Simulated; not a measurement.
# Lu2Cl2O4H4, r2SCAN: a self-consistent calculation at fixed positions

Program: an electronic-structure code (development build), plane waves with its own PAW datasets. The cell is strained, with displaced atoms. It was generated, and needn't be a real material.

## Input

Lengths are in Å, energies in eV and positions fractional. Keys for the starting density, mixing and convergence are left out.

```yaml
crystal:
  lattice:
    - [6.319251, -0.083332, -0.048097]
    - [-0.047344, 3.490232, 0.067997]
    - [-1.772499, 0.145249, 6.152251]
  atoms:
    - { symbol: Lu, position: [0.276042, 0.249479, 0.108809] }
    - { symbol: Lu, position: [0.719326, 0.747971, 0.90067] }
    - { symbol: Cl, position: [0.222434, 0.750429, 0.417759] }
    - { symbol: Cl, position: [0.779423, 0.245005, 0.578183] }
    - { symbol: O, position: [0.106911, 0.761538, 0.899104] }
    - { symbol: O, position: [0.890452, 0.244646, 0.088858] }
    - { symbol: H, position: [0.120226, 0.763403, 0.769566] }
    - { symbol: H, position: [0.868024, 0.245351, 0.237904] }
    - { symbol: O, position: [0.543795, 0.761693, 0.162846] }
    - { symbol: O, position: [0.453093, 0.259691, 0.824661] }
    - { symbol: H, position: [0.648874, 0.753543, 0.299864] }
    - { symbol: H, position: [0.361582, 0.262142, 0.703481] }
kpoints:
  mp_grid: { grid: [3, 5, 3], shift: [0.0, 0.0, 0.0] }
magnetization:
  spin_polarized: false
scf:
  occupations: { method: cold, width: 0.2703 }
  lower_state_search: "off"
hamiltonian:
  pseudopotentials: { kind: paw }
  xc: r2scan
basis:
  ecutwfc: 500
```

## Result

- Free energy: -34007.9474 eV per cell, -2833.9956 eV per atom (its zero depends on the PAW datasets)
- Energy extrapolated to zero smearing: -34007.9474 eV per cell
- Valence electrons: 92
- k-points at the start of the run: 23
- Spin: not polarised

Electrons near each atom are the smooth valence density's integral over a sphere (radii in Å: Lu 1.40, Cl 1.28, O 0.95, H 0.66). The spheres may overlap, only waves up to 11 Å⁻¹ are summed, and the values aren't ionic charges.

| Atom | Electrons |
|---|---|
| Lu 1 | 22.85 |
| Lu 2 | 22.92 |
| Cl 3 | 6.30 |
| Cl 4 | 6.29 |
| O 5 | 6.04 |
| O 6 | 5.93 |
| H 7 | 1.39 |
| H 8 | 0.96 |
| O 9 | 5.96 |
| O 10 | 6.06 |
| H 11 | 1.14 |
| H 12 | 1.52 |

Long-wave Fourier components of the smooth valence density, as its integral over the cell times exp(-iG·r), in electrons:

| h k l | d, Å | Re | Im |
|---|---|---|---|
| 0 0 1 | 6.135 | 39.4 | -0.56 |
| 1 0 0 | 6.058 | -7.70 | -0.10 |
| 1 0 -1 | 5.093 | 16.6 | 0.88 |
| 1 0 1 | 3.805 | -24.4 | 0.68 |
| 0 1 0 | 3.487 | 0.61 | -0.01 |
| 1 0 -2 | 3.116 | 25.9 | 2.50 |
| 2 0 -1 | 3.086 | -21.3 | -2.43 |
| 0 1 1 | 3.084 | -14.5 | 0.26 |
| 0 0 2 | 3.067 | 9.65 | -0.43 |
| 1 -1 0 | 3.042 | 24.3 | 0.33 |
| 2 0 0 | 3.029 | -29.6 | -0.69 |
| 1 1 0 | 3.003 | -23.3 | -0.49 |
| 0 1 -1 | 2.982 | 14.7 | 1.37 |
| 1 -1 -1 | 2.939 | 20.1 | 0.59 |

This state isn't known to be the ground state.
